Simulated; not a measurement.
# Bi4S4, r2SCAN: a self-consistent calculation at fixed positions

Program: an electronic-structure code (development build), plane waves with its own PAW datasets. The cell is a known structure type with other elements put in, at an estimated volume. It was generated, and needn't be a real material.

## Input

Lengths are in Å, energies in eV and positions fractional. Keys for the starting density, mixing and convergence are left out.

```yaml
crystal:
  lattice:
    - [-3.962326, 3.962326, 3.460547]
    - [3.962326, -3.962326, 3.460547]
    - [3.962326, 3.962326, -3.460547]
  atoms:
    - { symbol: Bi, position: [0.75, 0.25, 0.5] }
    - { symbol: Bi, position: [0.25, 0.75, 0.5] }
    - { symbol: Bi, position: [0.25, 0.25, 0.0] }
    - { symbol: Bi, position: [0.75, 0.75, 0.0] }
    - { symbol: S, position: [0.679, 0.179, 0.858] }
    - { symbol: S, position: [0.179, 0.321, 0.5] }
    - { symbol: S, position: [0.321, 0.821, 0.142] }
    - { symbol: S, position: [0.821, 0.679, 0.5] }
kpoints:
  mp_grid: { grid: [4, 4, 3], shift: [0.0, 0.0, 0.5] }
magnetization:
  spin_polarized: false
scf:
  occupations: { method: gaussian, width: 0.176 }
  lower_state_search: "off"
hamiltonian:
  pseudopotentials: { kind: paw }
  xc: r2scan
total_charge: 1
basis:
  ecutwfc: 500
```

## Result

- Free energy: -53275.0934 eV per cell, -6659.3867 eV per atom (its zero depends on the PAW datasets)
- Energy extrapolated to zero smearing: -53275.0618 eV per cell
- Valence electrons: 83
- k-points at the start of the run: 17
- Spin: not polarised

Electrons near each atom are the smooth valence density's integral over a sphere (radii in Å: Bi 1.40, S 1.32). The spheres may overlap, only waves up to 11 Å⁻¹ are summed, and the values aren't ionic charges.

| Atom | Electrons |
|---|---|
| Bi 1 | 12.70 |
| Bi 2 | 12.70 |
| Bi 3 | 12.48 |
| Bi 4 | 12.48 |
| S 5 | 5.17 |
| S 6 | 5.17 |
| S 7 | 5.17 |
| S 8 | 5.17 |

Long-wave Fourier components of the smooth valence density, as its integral over the cell times exp(-iG·r), in electrons:

| h k l | d, Å | Re | Im |
|---|---|---|---|
| 0 0 1 | 5.604 | -3.47 | 0.00 |
| 1 -1 0 | 5.604 | -3.47 | 0.00 |
| 1 -1 -1 | 3.962 | 30.4 | 0.00 |
| 1 -1 1 | 3.962 | 30.4 | 0.00 |
| 1 1 -1 | 3.461 | -22.6 | 0.00 |
| 1 -2 0 | 3.155 | -8.05 | 0.00 |
| 0 1 1 | 3.155 | 8.05 | 0.00 |
| 1 -2 1 | 3.155 | 8.05 | 0.00 |
| 0 1 -2 | 3.155 | -8.05 | 0.00 |
| 1 0 1 | 3.155 | -8.05 | 0.00 |
| 1 0 -2 | 3.155 | 8.05 | 0.00 |
| 2 -1 0 | 3.155 | 8.05 | 0.00 |
| 2 -1 -1 | 3.155 | -8.05 | 0.00 |
| 0 2 -1 | 2.944 | -1.72 | 0.00 |

This state isn't known to be the ground state.
